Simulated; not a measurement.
# S2TlCo2, PBE: a self-consistent calculation at fixed positions

Program: an electronic-structure code (development build), plane waves with its own PAW datasets. The cell matches entry 1524706 of the Crystallography Open Database, at 1.014 times its volume per atom.

## Input

Lengths are in Å, energies in eV and positions fractional. Keys for the starting density, mixing and convergence are left out.

```yaml
crystal:
  lattice:
    - [0.0, 3.758253, 0.0]
    - [3.758253, 0.0, 0.0]
    - [1.879127, 1.879127, -6.507876]
  atoms:
    - { symbol: S, position: [0.3474, 0.3474, 0.3052] }
    - { symbol: S, position: [0.6526, 0.6526, 0.6948] }
    - { symbol: Tl, position: [0.0, 0.0, 0.0] }
    - { symbol: Co, position: [0.75, 0.25, 0.5] }
    - { symbol: Co, position: [0.25, 0.75, 0.5] }
kpoints:
  mp_grid: { grid: [5, 5, 3], shift: [0.0, 0.0, 0.0] }
magnetization:
  spin_polarized: false
scf:
  occupations: { method: fermi_dirac }
  lower_state_search: "off"
hamiltonian:
  pseudopotentials: { kind: paw }
  xc: pbe
basis:
  ecutwfc: 420
```

## Result

- Free energy: -23502.2003 eV per cell, -4700.4401 eV per atom (its zero depends on the PAW datasets)
- Energy extrapolated to zero smearing: -23502.0918 eV per cell
- Valence electrons: 59
- k-points at the start of the run: 24
- Spin: not polarised

Electrons near each atom are the smooth valence density's integral over a sphere (radii in Å: S 1.32, Tl 1.40, Co 1.39). The spheres may overlap, only waves up to 11 Å⁻¹ are summed, and the values aren't ionic charges.

| Atom | Electrons |
|---|---|
| S 1 | 5.49 |
| S 2 | 5.49 |
| Tl 3 | 11.19 |
| Co 4 | 17.05 |
| Co 5 | 17.05 |

Long-wave Fourier components of the smooth valence density, as its integral over the cell times exp(-iG·r), in electrons:

| h k l | d, Å | Re | Im |
|---|---|---|---|
| 0 0 1 | 6.508 | -23.9 | 0.00 |
| 0 1 0 | 3.611 | 4.30 | 0.00 |
| 1 0 0 | 3.611 | 4.30 | 0.00 |
| 0 1 1 | 3.611 | 4.30 | 0.00 |
| 1 0 1 | 3.611 | 4.30 | 0.00 |
| 0 0 2 | 3.254 | 29.1 | 0.00 |
| 0 1 -1 | 2.841 | 11.0 | 0.00 |
| 1 0 -1 | 2.841 | 11.0 | 0.00 |
| 0 1 2 | 2.841 | 11.0 | 0.00 |
| 1 0 2 | 2.841 | 11.0 | 0.00 |
| 1 1 1 | 2.658 | -13.5 | 0.00 |
| 1 -1 0 | 2.658 | -13.5 | 0.00 |
| 1 1 0 | 2.460 | 26.7 | 0.00 |
| 1 1 2 | 2.460 | 26.7 | 0.00 |

This state isn't known to be the ground state.
